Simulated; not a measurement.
# Fe2Ga2Ce, r2SCAN: a self-consistent calculation at fixed positions

Program: an electronic-structure code (development build), plane waves with its own PAW datasets. The cell is a known structure type with other elements put in, then strained and with its atoms displaced. It was generated, and needn't be a real material.

## Input

Lengths are in Å, energies in eV and positions fractional. Keys for the starting density, mixing and convergence are left out.

```yaml
crystal:
  lattice:
    - [-0.052438, 4.08713, 0.004599]
    - [4.065451, -0.052438, 0.072986]
    - [1.921104, 2.011965, -4.699315]
  atoms:
    - { symbol: Fe, position: [0.746388, 0.228013, 0.47752] }
    - { symbol: Fe, position: [0.274773, 0.786632, 0.492984] }
    - { symbol: Ga, position: [0.398421, 0.349723, 0.227976] }
    - { symbol: Ga, position: [0.677976, 0.661032, 0.689318] }
    - { symbol: Ce, position: [0.98597, 0.950992, 0.097714] }
kpoints:
  mp_grid: { grid: [5, 5, 4], shift: [0.5, 0.0, 0.5] }
magnetization:
  spin_polarized: false
scf:
  occupations: { method: fermi_dirac }
  lower_state_search: standard
hamiltonian:
  pseudopotentials: { kind: paw }
  xc: r2scan
basis:
  ecutwfc: 500
```

## Result

- Free energy: -23140.6096 eV per cell, -4628.1219 eV per atom (its zero depends on the PAW datasets)
- Energy extrapolated to zero smearing: -23140.5481 eV per cell
- Valence electrons: 70
- k-points at the start of the run: 50
- Spin: not polarised

Electrons near each atom are the smooth valence density's integral over a sphere (radii in Å: Fe 1.40, Ga 1.40, Ce 1.40). The spheres may overlap, only waves up to 11 Å⁻¹ are summed, and the values aren't ionic charges.

| Atom | Electrons |
|---|---|
| Fe 1 | 16.24 |
| Fe 2 | 16.24 |
| Ga 3 | 12.76 |
| Ga 4 | 12.86 |
| Ce 5 | 9.55 |

Long-wave Fourier components of the smooth valence density, as its integral over the cell times exp(-iG·r), in electrons:

| h k l | d, Å | Re | Im |
|---|---|---|---|
| 0 0 1 | 4.736 | -23.9 | -7.93 |
| 0 1 0 | 3.783 | -0.58 | 2.11 |
| 1 0 0 | 3.756 | -8.63 | 3.82 |
| 1 0 1 | 3.748 | -5.01 | -3.38 |
| 0 1 1 | 3.686 | -14.9 | -5.62 |
| 1 -1 0 | 2.919 | -0.83 | -4.13 |
| 1 1 1 | 2.845 | 0.36 | -0.74 |
| 0 1 -1 | 2.538 | 13.1 | -1.30 |
| 1 -1 1 | 2.512 | 18.8 | -0.94 |
| 1 0 -1 | 2.502 | 15.2 | -4.73 |
| 1 0 2 | 2.495 | 10.1 | 0.37 |
| 1 1 0 | 2.468 | 17.6 | 0.13 |
| 1 -1 -1 | 2.459 | 22.2 | -1.02 |
| 0 1 2 | 2.450 | 17.8 | 4.06 |

This state isn't known to be the ground state.
